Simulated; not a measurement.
# Pr4Pd3Sn4, r2SCAN +U: a self-consistent calculation at fixed positions

Program: an electronic-structure code (development build), plane waves with its own PAW datasets. The cell is a crystal's, with a point defect. It was generated, and needn't be a real material.

## Input

Lengths are in Å, energies in eV and positions fractional. Keys for the starting density, mixing and convergence are left out.

```yaml
crystal:
  lattice:
    - [7.784005, -0.014235, 0.063558]
    - [-0.008913, 4.844978, 0.008927]
    - [0.067843, 0.01522, 8.101748]
  atoms:
    - { symbol: Pr, position: [0.984149, 0.255018, 0.688956] }
    - { symbol: Pr, position: [0.455432, 0.775565, 0.191323] }
    - { symbol: Pr, position: [0.514577, 0.285948, 0.765483] }
    - { symbol: Pr, position: [0.981246, 0.796112, 0.271356] }
    - { symbol: Pd, position: [0.223727, 0.245179, 0.105936] }
    - { symbol: Pd, position: [0.297367, 0.772107, 0.586718] }
    - { symbol: Pd, position: [0.792506, 0.808783, 0.918311] }
    - { symbol: Sn, position: [0.276812, 0.273151, 0.438904] }
    - { symbol: Sn, position: [0.223509, 0.748121, 0.920995] }
    - { symbol: Sn, position: [0.77978, 0.296467, 0.09781] }
    - { symbol: Sn, position: [0.721985, 0.806133, 0.602836] }
kpoints:
  mp_grid: { grid: [3, 4, 3], shift: [0.5, 0.0, 0.0] }
magnetization:
  spin_polarized: false
scf:
  occupations: { method: fermi_dirac }
hamiltonian:
  pseudopotentials: { kind: paw }
  xc: r2scan
  hubbard:
    projectors: all-electron-ortho-atomic
    sites:
      - { species: Pd, l: d, u_eff: 2.44 }
      - { species: Pr, l: f, u_eff: 5.66 }
basis:
  ecutwfc: 500
```

## Result

- Free energy: -72902.2100 eV per cell, -6627.4736 eV per atom (its zero depends on the PAW datasets)
- Energy extrapolated to zero smearing: -72902.0703 eV per cell
- Valence electrons: 162
- k-points at the start of the run: 19
- Spin: not polarised

Electrons near each atom are the smooth valence density's integral over a sphere (radii in Å: Pr 1.40, Pd 1.40, Sn 1.40). The spheres may overlap, only waves up to 11 Å⁻¹ are summed, and the values aren't ionic charges.

| Atom | Electrons |
|---|---|
| Pr 1 | 10.30 |
| Pr 2 | 10.32 |
| Pr 3 | 10.28 |
| Pr 4 | 10.27 |
| Pd 5 | 17.34 |
| Pd 6 | 17.35 |
| Pd 7 | 17.35 |
| Sn 8 | 12.40 |
| Sn 9 | 12.36 |
| Sn 10 | 12.28 |
| Sn 11 | 12.39 |

Eigenvalues of the Hubbard occupation matrices (for one spin):

- Pr 1 4f: 0.00 0.00 0.01 0.01 0.01 0.01 0.99
- Pr 2 4f: 0.00 0.01 0.01 0.01 0.01 0.01 0.99
- Pr 3 4f: 0.00 0.00 0.01 0.01 0.01 0.01 0.99
- Pr 4 4f: 0.00 0.00 0.01 0.01 0.01 0.01 0.99
- Pd 5 4d: 0.92 0.93 0.94 0.95 0.96
- Pd 6 4d: 0.93 0.94 0.94 0.95 0.96
- Pd 7 4d: 0.93 0.93 0.94 0.95 0.96

Long-wave Fourier components of the smooth valence density, as its integral over the cell times exp(-iG·r), in electrons:

| h k l | d, Å | Re | Im |
|---|---|---|---|
| 0 0 1 | 8.101 | 12.6 | 8.28 |
| 1 0 0 | 7.783 | 2.72 | -16.1 |
| 1 0 1 | 5.660 | -4.30 | 8.96 |
| 1 0 -1 | 5.567 | 19.0 | 17.6 |
| 0 1 0 | 4.845 | 8.67 | 13.7 |
| 0 1 1 | 4.165 | -13.9 | -2.69 |
| 0 1 -1 | 4.151 | 12.4 | -7.18 |
| 1 -1 0 | 4.120 | 12.8 | 7.78 |
| 1 1 0 | 4.106 | -7.81 | 1.33 |
| 0 0 2 | 4.050 | 9.94 | -25.2 |
| 2 0 0 | 3.892 | -45.7 | 16.4 |
| 1 -1 1 | 3.681 | -2.67 | -11.1 |
| 1 1 1 | 3.680 | -4.59 | 10.5 |
| 1 -1 -1 | 3.664 | 4.54 | 0.95 |

This state isn't known to be the ground state.
